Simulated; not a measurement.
# Tm2SO2, a composed functional: a self-consistent calculation at fixed positions

Program: an electronic-structure code (development build), plane waves with its own PAW datasets. The cell matches entry 8104155 of the Crystallography Open Database, at 1.030 times its volume per atom.

## Input

Lengths are in Å, energies in eV and positions fractional. Keys for the starting density, mixing and convergence are left out.

```yaml
crystal:
  lattice:
    - [1.889928, 3.273448, 0.0]
    - [-1.889928, 3.273448, 0.0]
    - [0.0, 0.0, 6.58723]
  atoms:
    - { symbol: Tm, position: [0.3333, 0.3334, 0.2818], spin: 2.0 }
    - { symbol: Tm, position: [0.6667, 0.6666, 0.7182], spin: -2.0 }
    - { symbol: S, position: [0.0, 0.0, 0.0], spin: 0.0 }
    - { symbol: O, position: [0.3333, 0.3334, 0.629], spin: 0.0 }
    - { symbol: O, position: [0.6667, 0.6666, 0.371], spin: 0.0 }
kpoints:
  mp_grid: { grid: [6, 6, 3], shift: [0, 0, 0] }
magnetization:
  spin_polarized: true
scf:
  occupations: { method: fermi_dirac }
hamiltonian:
  pseudopotentials: { kind: paw }
  xc:
    exchange: hjs_pbesol
    correlation: pbesol
    exx: { coeff: 0.22, omega: 0.243 }
basis:
  ecutwfc: 420
```

## Result

- Free energy: -27668.1483 eV per cell, -5533.6297 eV per atom (its zero depends on the PAW datasets)
- Energy extrapolated to zero smearing: -27668.1483 eV per cell
- Valence electrons: 64
- k-points at the start of the run: 34
- Spin: collinear
- Total spin moment of the cell: about 0.0 μB

Electrons near each atom are the smooth valence density's integral over a sphere (radii in Å: Tm 1.40, S 1.32, O 0.95). The spheres may overlap, only waves up to 11 Å⁻¹ are summed, and the values aren't ionic charges. The spin moments are the program's own, from other spheres that don't overlap.

| Atom | Electrons | Spin moment, μB |
|---|---|---|
| Tm 1 | 20.76 | 1.97 |
| Tm 2 | 20.76 | -1.97 |
| S 3 | 5.43 | 0.00 |
| O 4 | 5.74 | 0.00 |
| O 5 | 5.74 | 0.00 |

Long-wave Fourier components of the smooth valence density, as its integral over the cell times exp(-iG·r), in electrons:

| h k l | d, Å | Re | Im |
|---|---|---|---|
| 0 0 1 | 6.587 | -10.9 | 0.00 |
| 0 0 2 | 3.294 | -27.5 | 0.00 |
| 0 1 0 | 3.273 | -18.2 | -0.01 |
| 1 1 0 | 3.273 | -18.1 | -0.01 |
| 1 0 0 | 3.273 | -18.1 | 0.00 |
| 0 1 1 | 2.931 | -11.6 | 0.00 |
| 0 1 -1 | 2.931 | 29.2 | -0.01 |
| 1 0 1 | 2.931 | -11.6 | 0.00 |
| 1 0 -1 | 2.931 | 29.2 | 0.00 |
| 1 1 1 | 2.931 | 29.2 | -0.01 |
| 1 1 -1 | 2.931 | -11.6 | 0.00 |
| 0 1 2 | 2.322 | 16.2 | 0.00 |
| 0 1 -2 | 2.322 | 11.2 | 0.02 |
| 1 0 2 | 2.322 | 16.2 | 0.00 |

This state isn't known to be the ground state. An open f shell has many self-consistent states, and a run often ends in a higher one.
